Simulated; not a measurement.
# Ir2Cl2, a composed functional: a self-consistent calculation at fixed positions

Program: an electronic-structure code (development build), plane waves with its own PAW datasets. The cell is a known structure type with other elements put in, then strained and with its atoms displaced. It was generated, and needn't be a real material.

## Input

Lengths are in Å, energies in eV and positions fractional. Keys for the starting density, mixing and convergence are left out.

```yaml
crystal:
  lattice:
    - [1.820644, 3.334137, -0.008662]
    - [-2.024363, 3.451755, -0.051949]
    - [0.071007, -0.057403, 6.128314]
  atoms:
    - { symbol: Ir, position: [0.326792, 0.265839, 0.00193] }
    - { symbol: Ir, position: [0.67196, 0.753956, 0.55632] }
    - { symbol: Cl, position: [0.451481, 0.257227, 0.380795] }
    - { symbol: Cl, position: [0.659841, 0.68957, 0.880891] }
kpoints:
  mp_grid: { grid: [6, 5, 3], shift: [0.5, 0.5, 0.5] }
magnetization:
  spin_polarized: false
scf:
  occupations: { method: fermi_dirac }
  lower_state_search: "off"
hamiltonian:
  pseudopotentials: { kind: paw }
  xc: { exchange: r2scan, correlation: pbe }
basis:
  ecutwfc: 500
```

## Result

- Free energy: -26054.7518 eV per cell, -6513.6880 eV per atom (its zero depends on the PAW datasets)
- Energy extrapolated to zero smearing: -26054.6953 eV per cell
- Valence electrons: 48
- k-points at the start of the run: 45
- Spin: not polarised

Electrons near each atom are the smooth valence density's integral over a sphere (radii in Å: Ir 1.40, Cl 1.28). The spheres may overlap, only waves up to 11 Å⁻¹ are summed, and the values aren't ionic charges.

| Atom | Electrons |
|---|---|
| Ir 1 | 16.12 |
| Ir 2 | 16.43 |
| Cl 3 | 6.62 |
| Cl 4 | 7.07 |

Long-wave Fourier components of the smooth valence density, as its integral over the cell times exp(-iG·r), in electrons:

| h k l | d, Å | Re | Im |
|---|---|---|---|
| 0 0 1 | 6.126 | 0.86 | 4.97 |
| 0 1 0 | 3.430 | -2.31 | -0.31 |
| 1 1 0 | 3.388 | -22.4 | 1.73 |
| 1 0 0 | 3.257 | -15.7 | 1.94 |
| 0 0 2 | 3.063 | 18.5 | 0.01 |
| 0 1 -1 | 3.030 | 6.19 | -14.1 |
| 1 1 -1 | 2.987 | -6.41 | 8.88 |
| 0 1 1 | 2.957 | -10.0 | -15.0 |
| 1 1 1 | 2.943 | 4.74 | 1.40 |
| 1 0 1 | 2.888 | -4.80 | -14.3 |
| 1 0 -1 | 2.864 | 6.25 | -13.0 |
| 0 1 -2 | 2.318 | -5.50 | -0.67 |
| 1 1 -2 | 2.292 | -8.67 | -1.26 |
| 0 1 2 | 2.253 | 4.07 | -2.71 |

This state isn't known to be the ground state.
